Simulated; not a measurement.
# Rb2Fe4S6, a composed functional: a self-consistent calculation at fixed positions

Program: an electronic-structure code (development build), plane waves with its own PAW datasets. The cell is a slab in vacuum. It was generated, and needn't be a real material.

## Input

Lengths are in Å, energies in eV and positions fractional. Keys for the starting density, mixing and convergence are left out.

```yaml
crystal:
  lattice:
    - [7.337086, 0.0, 0.0]
    - [0.074046, -5.523618, 0.0]
    - [0.0, 0.0, 22.71688977]
  atoms:
    - { symbol: Rb, position: [0.54333, 0.754267, 0.5234307] }
    - { symbol: Rb, position: [0.135874, 0.240209, 0.62582906] }
    - { symbol: Fe, position: [0.83045, 0.000185, 0.37700234], spin: 4.0 }
    - { symbol: Fe, position: [0.064221, 0.49955, 0.46787285], spin: -4.0 }
    - { symbol: Fe, position: [0.067218, 0.003675, 0.46677599], spin: 4.0 }
    - { symbol: Fe, position: [0.827538, 0.501947, 0.3785879], spin: -4.0 }
    - { symbol: S, position: [0.092049, 0.748882, 0.38907864] }
    - { symbol: S, position: [0.805215, 0.244515, 0.45977377] }
    - { symbol: S, position: [0.594968, 0.747421, 0.37417094] }
    - { symbol: S, position: [0.301731, 0.246151, 0.47296348] }
    - { symbol: S, position: [0.657055, 0.241804, 0.60883056] }
    - { symbol: S, position: [0.039033, 0.742454, 0.54385509] }
kpoints:
  mp_grid: { grid: [3, 3, 1], shift: [0.5, 0.0, 0.0] }
magnetization:
  spin_polarized: true
scf:
  occupations: { method: fermi_dirac }
hamiltonian:
  pseudopotentials: { kind: paw }
  xc:
    exchange: { pbe: { weight: 1.0, kappa: 0.735, mu: 0.2145 } }
    correlation: { pbesol: 1.0 }
efield:
  axis: 3
  dipole_correction: true
basis:
  ecutwfc: 420
```

## Result

- Free energy: -29893.7181 eV per cell, -2491.1432 eV per atom (its zero depends on the PAW datasets)
- Energy extrapolated to zero smearing: -29893.5753 eV per cell
- Valence electrons: 118
- k-points at the start of the run: 5
- Spin: collinear
- Total spin moment of the cell: about -0.8 μB

Electrons near each atom are the smooth valence density's integral over a sphere (radii in Å: Rb 1.40, Fe 1.40, S 1.32). The spheres may overlap, only waves up to 11 Å⁻¹ are summed, and the values aren't ionic charges. The spin moments are the program's own, from other spheres that don't overlap.

| Atom | Electrons | Spin moment, μB |
|---|---|---|
| Rb 1 | 7.44 | -0.01 |
| Rb 2 | 7.43 | 0.00 |
| Fe 3 | 15.53 | 2.66 |
| Fe 4 | 15.89 | -2.53 |
| Fe 5 | 15.88 | 2.54 |
| Fe 6 | 15.58 | -2.58 |
| S 7 | 5.44 | 0.00 |
| S 8 | 5.40 | 0.00 |
| S 9 | 5.34 | -0.01 |
| S 10 | 5.35 | 0.01 |
| S 11 | 4.98 | -0.76 |
| S 12 | 5.36 | -0.02 |

Long-wave Fourier components of the smooth valence density, as its integral over the cell times exp(-iG·r), in electrons:

| h k l | d, Å | Re | Im |
|---|---|---|---|
| 0 0 1 | 22.717 | -99.5 | -26.1 |
| 0 0 2 | 11.358 | 54.9 | 39.9 |
| 0 0 3 | 7.572 | -9.04 | -36.6 |
| 1 0 0 | 7.336 | 41.2 | 13.9 |
| 1 0 1 | 6.981 | -18.6 | -20.4 |
| 1 0 -1 | 6.981 | -53.2 | 6.12 |
| 1 0 2 | 6.163 | -0.05 | 13.1 |
| 1 0 -2 | 6.163 | 45.5 | -31.2 |
| 0 0 4 | 5.679 | -15.7 | 21.6 |
| 0 1 0 | 5.524 | 0.78 | -0.25 |
| 0 1 1 | 5.367 | 9.46 | 0.01 |
| 0 1 -1 | 5.367 | -10.5 | -0.48 |
| 1 0 3 | 5.269 | 4.14 | 0.00 |
| 1 0 -3 | 5.269 | -20.7 | 49.1 |

This state isn't known to be the ground state.
